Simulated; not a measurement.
# SrGe2Cd2, a composed functional: a self-consistent calculation at fixed positions

Program: an electronic-structure code (development build), plane waves with its own PAW datasets. The cell matches entry 7222881 of the Crystallography Open Database, at 0.978 times its volume per atom.

## Input

Lengths are in Å, energies in eV and positions fractional. Keys for the starting density, mixing and convergence are left out.

```yaml
crystal:
  lattice:
    - [0.0, 4.52695, 0.0]
    - [4.52695, 0.0, 0.0]
    - [2.263475, 2.263475, -5.772854]
  atoms:
    - { symbol: Sr, position: [0.0, 0.0, 0.0] }
    - { symbol: Ge, position: [0.391, 0.391, 0.218] }
    - { symbol: Ge, position: [0.609, 0.609, 0.782] }
    - { symbol: Cd, position: [0.75, 0.25, 0.5] }
    - { symbol: Cd, position: [0.25, 0.75, 0.5] }
kpoints:
  mp_grid: { grid: [4, 4, 3], shift: [0.0, 0.0, 0.5] }
magnetization:
  spin_polarized: false
scf:
  occupations: { method: fermi_dirac }
  lower_state_search: "off"
hamiltonian:
  pseudopotentials: { kind: paw }
  xc: { exchange: { pbe: 0.52, slater: 0.48 }, correlation: lyp }
basis:
  ecutwfc: 420
```

## Result

- Free energy: -28274.9085 eV per cell, -5654.9817 eV per atom (its zero depends on the PAW datasets)
- Energy extrapolated to zero smearing: -28274.8738 eV per cell
- Valence electrons: 78
- k-points at the start of the run: 17
- Spin: not polarised

Electrons near each atom are the smooth valence density's integral over a sphere (radii in Å: Sr 1.40, Ge 1.40, Cd 1.40). The spheres may overlap, only waves up to 11 Å⁻¹ are summed, and the values aren't ionic charges.

| Atom | Electrons |
|---|---|
| Sr 1 | 7.97 |
| Ge 2 | 12.94 |
| Ge 3 | 12.94 |
| Cd 4 | 18.83 |
| Cd 5 | 18.83 |

Long-wave Fourier components of the smooth valence density, as its integral over the cell times exp(-iG·r), in electrons:

| h k l | d, Å | Re | Im |
|---|---|---|---|
| 0 0 1 | 5.773 | -22.7 | 0.00 |
| 0 1 0 | 4.215 | -11.3 | 0.00 |
| 0 1 1 | 4.215 | -11.3 | 0.00 |
| 1 0 0 | 4.215 | -11.3 | 0.00 |
| 1 0 1 | 4.215 | -11.3 | 0.00 |
| 1 1 1 | 3.201 | -3.10 | 0.00 |
| 1 -1 0 | 3.201 | -3.09 | 0.00 |
| 0 1 2 | 2.932 | 13.4 | 0.00 |
| 0 1 -1 | 2.932 | 13.4 | 0.00 |
| 1 0 2 | 2.932 | 13.4 | 0.00 |
| 1 0 -1 | 2.932 | 13.4 | 0.00 |
| 0 0 2 | 2.886 | 13.0 | 0.00 |
| 1 1 0 | 2.800 | 33.5 | 0.00 |
| 1 1 2 | 2.800 | 33.5 | 0.00 |

This state isn't known to be the ground state.
